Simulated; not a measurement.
# Ba4Sb2Ga2N2, HSE06: a self-consistent calculation at fixed positions

Program: an electronic-structure code (development build), plane waves with its own PAW datasets. The cell is a known structure type with other elements put in, at an estimated volume. It was generated, and needn't be a real material.

## Input

Lengths are in Å, energies in eV and positions fractional. Keys for the starting density, mixing and convergence are left out.

```yaml
crystal:
  lattice:
    - [7.395524, 0.0, 0.0]
    - [0.0, 4.295097, 0.0]
    - [-3.073239, 0.0, 8.991566]
  atoms:
    - { symbol: Ba, position: [0.7962, 0.25, 0.0384] }
    - { symbol: Ba, position: [0.2038, 0.75, 0.9616] }
    - { symbol: Ba, position: [0.8108, 0.25, 0.6173] }
    - { symbol: Ba, position: [0.1892, 0.75, 0.3827] }
    - { symbol: Sb, position: [0.3403, 0.25, 0.7034] }
    - { symbol: Sb, position: [0.6597, 0.75, 0.2966] }
    - { symbol: Ga, position: [0.4609, 0.25, 0.2464] }
    - { symbol: Ga, position: [0.5391, 0.75, 0.7536] }
    - { symbol: "N", position: [0.185, 0.25, 0.174] }
    - { symbol: "N", position: [0.815, 0.75, 0.826] }
kpoints:
  mp_grid: { grid: [2, 3, 1], shift: [0, 0, 0] }
magnetization:
  spin_polarized: false
scf:
  occupations: { method: fermi_dirac }
hamiltonian:
  pseudopotentials: { kind: paw }
  xc: hse06
basis:
  ecutwfc: 420
```

## Result

The hybrid ran on the mesh above. Its free energy and density were then corrected to a 3×4×2 mesh, by adding the change that a PBE run showed between the two meshes.

- Free energy: -45136.3098 eV per cell, -4513.6310 eV per atom (its zero depends on the PAW datasets)
- Valence electrons: 106
- k-points at the start of the run: 4
- Spin: not polarised

Electrons near each atom are the smooth valence density's integral over a sphere (radii in Å: Ba 1.40, Sb 1.40, Ga 1.40, N 1.02). The spheres may overlap, only waves up to 11 Å⁻¹ are summed, and the values aren't ionic charges.

| Atom | Electrons |
|---|---|
| Ba 1 | 7.38 |
| Ba 2 | 7.38 |
| Ba 3 | 7.37 |
| Ba 4 | 7.37 |
| Sb 5 | 13.28 |
| Sb 6 | 13.28 |
| Ga 7 | 12.34 |
| Ga 8 | 12.34 |
| N 9 | 4.69 |
| N 10 | 4.69 |

Long-wave Fourier components of the smooth valence density, as its integral over the cell times exp(-iG·r), in electrons:

| h k l | d, Å | Re | Im |
|---|---|---|---|
| 0 0 1 | 8.992 | 0.99 | 0.00 |
| 1 0 0 | 6.998 | -23.5 | 0.00 |
| 1 0 -1 | 6.665 | 3.70 | 0.00 |
| 1 0 1 | 4.819 | 6.65 | 0.00 |
| 1 0 -2 | 4.502 | 34.2 | 0.00 |
| 0 0 2 | 4.496 | -34.4 | 0.00 |
| 0 1 1 | 3.876 | -3.01 | 0.00 |
| 0 1 -1 | 3.876 | 3.01 | 0.00 |
| 2 0 -1 | 3.689 | 15.0 | 0.00 |
| 1 1 0 | 3.661 | -12.2 | 0.00 |
| 1 -1 0 | 3.661 | 12.2 | 0.00 |
| 1 1 -1 | 3.610 | -3.70 | 0.00 |
| 1 -1 -1 | 3.610 | 3.70 | 0.00 |
| 2 0 0 | 3.499 | -10.4 | 0.00 |

This state isn't known to be the ground state.
